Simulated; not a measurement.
# AgZn2Pr, PBE: a self-consistent calculation at fixed positions

Program: an electronic-structure code (development build), plane waves with its own PAW datasets. The cell is a known structure type with other elements put in, then strained and with its atoms displaced. It was generated, and needn't be a real material.

## Input

Lengths are in Å, energies in eV and positions fractional. Keys for the starting density, mixing and convergence are left out.

```yaml
crystal:
  lattice:
    - [-0.064203, 3.629107, 3.781124]
    - [3.620964, -0.01179, 3.728711]
    - [3.533519, 3.489249, 0.075656]
  atoms:
    - { symbol: Ag, position: [0.035446, 0.987106, 0.020872] }
    - { symbol: Zn, position: [0.201587, 0.279199, 0.296258] }
    - { symbol: Zn, position: [0.764255, 0.773847, 0.738454] }
    - { symbol: Pr, position: [0.508747, 0.54244, 0.441864] }
kpoints:
  mp_grid: { grid: [4, 4, 5], shift: [0.5, 0.0, 0.5] }
magnetization:
  spin_polarized: true
scf:
  occupations: { method: fermi_dirac, width: 0.074 }
hamiltonian:
  pseudopotentials: { kind: paw }
  xc: pbe
basis:
  ecutwfc: 420
```

## Result

- Free energy: -21163.6345 eV per cell, -5290.9086 eV per atom (its zero depends on the PAW datasets)
- Energy extrapolated to zero smearing: -21163.5617 eV per cell
- Valence electrons: 56
- k-points at the start of the run: 40
- Spin: collinear
- Total spin moment of the cell: about 2.5 μB

Electrons near each atom are the smooth valence density's integral over a sphere (radii in Å: Ag 1.40, Zn 1.40, Pr 1.40). The spheres may overlap, only waves up to 11 Å⁻¹ are summed, and the values aren't ionic charges. The spin moments are the program's own, from other spheres that don't overlap.

| Atom | Electrons | Spin moment, μB |
|---|---|---|
| Ag 1 | 17.93 | 0.01 |
| Zn 2 | 11.04 | 0.02 |
| Zn 3 | 11.05 | 0.02 |
| Pr 4 | 10.42 | 2.20 |

Long-wave Fourier components of the smooth valence density, as its integral over the cell times exp(-iG·r), in electrons:

| h k l | d, Å | Re | Im |
|---|---|---|---|
| 1 0 0 | 4.290 | 10.6 | -2.53 |
| 0 1 0 | 4.209 | 7.09 | 3.45 |
| 1 1 1 | 4.186 | 6.65 | -4.50 |
| 0 0 1 | 4.072 | 4.13 | -4.44 |
| 1 1 0 | 3.715 | 2.74 | -3.25 |
| 0 1 1 | 3.607 | 3.72 | 4.94 |
| 1 0 1 | 3.561 | 1.42 | -2.71 |
| 2 1 1 | 2.618 | 29.6 | -6.35 |
| 1 2 1 | 2.598 | 29.9 | -8.20 |
| 1 -1 0 | 2.590 | 29.5 | 1.66 |
| 1 0 -1 | 2.578 | 29.0 | 0.28 |
| 0 1 -1 | 2.527 | 29.0 | -1.06 |
| 1 1 2 | 2.482 | 27.8 | -6.62 |
| 2 1 0 | 2.252 | 0.71 | -2.43 |

This state isn't known to be the ground state. An open f shell has many self-consistent states, and a run often ends in a higher one.
